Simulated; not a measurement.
# KCoNiIn9, PBE: a self-consistent calculation at fixed positions

Program: an electronic-structure code (development build), plane waves with its own PAW datasets. The cell is a crystal's, with a point defect. It was generated, and needn't be a real material.

## Input

Lengths are in Å, energies in eV and positions fractional. Keys for the starting density, mixing and convergence are left out.

```yaml
crystal:
  lattice:
    - [4.327459, 7.655714, -0.049105]
    - [-4.476574, 7.741805, -0.035033]
    - [-0.006781, -0.023408, 4.163814]
  atoms:
    - { symbol: K, position: [0.99182, 0.0094, 0.991264] }
    - { symbol: Co, position: [0.334549, 0.308428, 0.008761] }
    - { symbol: Ni, position: [0.658849, 0.669617, 0.013287] }
    - { symbol: In, position: [0.202092, 0.213451, 0.531877] }
    - { symbol: In, position: [0.800816, 0.409553, 0.490649] }
    - { symbol: In, position: [0.579412, 0.211123, 0.504361] }
    - { symbol: In, position: [0.78333, 0.80316, 0.525753] }
    - { symbol: In, position: [0.234802, 0.569561, 0.485999] }
    - { symbol: In, position: [0.412208, 0.80671, 0.470443] }
    - { symbol: In, position: [0.007482, 0.481235, 0.99524] }
    - { symbol: In, position: [0.504729, 0.496075, 0.99916] }
    - { symbol: In, position: [0.491802, 0.994269, 0.003981] }
kpoints:
  mp_grid: { grid: [3, 3, 4], shift: [0.5, 0.5, 0.5] }
magnetization:
  spin_polarized: false
scf:
  occupations: { method: fermi_dirac, width: 0.013 }
  lower_state_search: "off"
hamiltonian:
  pseudopotentials: { kind: paw }
  xc: pbe
basis:
  ecutwfc: 420
```

## Result

- Free energy: -62884.6957 eV per cell, -5240.3913 eV per atom (its zero depends on the PAW datasets)
- Energy extrapolated to zero smearing: -62884.6927 eV per cell
- Valence electrons: 161
- k-points at the start of the run: 18
- Spin: not polarised

Electrons near each atom are the smooth valence density's integral over a sphere (radii in Å: K 1.40, Co 1.39, Ni 1.38, In 1.40). The spheres may overlap, only waves up to 11 Å⁻¹ are summed, and the values aren't ionic charges.

| Atom | Electrons |
|---|---|
| K 1 | 7.83 |
| Co 2 | 16.80 |
| Ni 3 | 17.70 |
| In 4 | 11.55 |
| In 5 | 11.46 |
| In 6 | 11.47 |
| In 7 | 11.42 |
| In 8 | 11.45 |
| In 9 | 11.49 |
| In 10 | 11.59 |
| In 11 | 11.57 |
| In 12 | 11.68 |

Long-wave Fourier components of the smooth valence density, as its integral over the cell times exp(-iG·r), in electrons:

| h k l | d, Å | Re | Im |
|---|---|---|---|
| 0 1 0 | 7.707 | -25.0 | -3.89 |
| 1 1 0 | 7.697 | -30.1 | -4.78 |
| 1 0 0 | 7.578 | -30.9 | -0.72 |
| 1 2 0 | 4.471 | 17.5 | 3.54 |
| 1 -1 0 | 4.401 | 19.5 | 3.28 |
| 2 1 0 | 4.396 | 18.8 | 1.53 |
| 0 0 1 | 4.164 | 8.04 | -1.10 |
| 0 2 0 | 3.853 | -6.15 | 3.69 |
| 2 2 0 | 3.849 | -1.18 | 3.77 |
| 2 0 0 | 3.789 | -3.02 | 1.41 |
| 1 1 -1 | 3.679 | -10.8 | -1.63 |
| 0 1 -1 | 3.667 | -12.3 | -1.76 |
| 1 0 -1 | 3.662 | -10.3 | -2.92 |
| 0 1 1 | 3.659 | -7.08 | 2.56 |

This state isn't known to be the ground state.
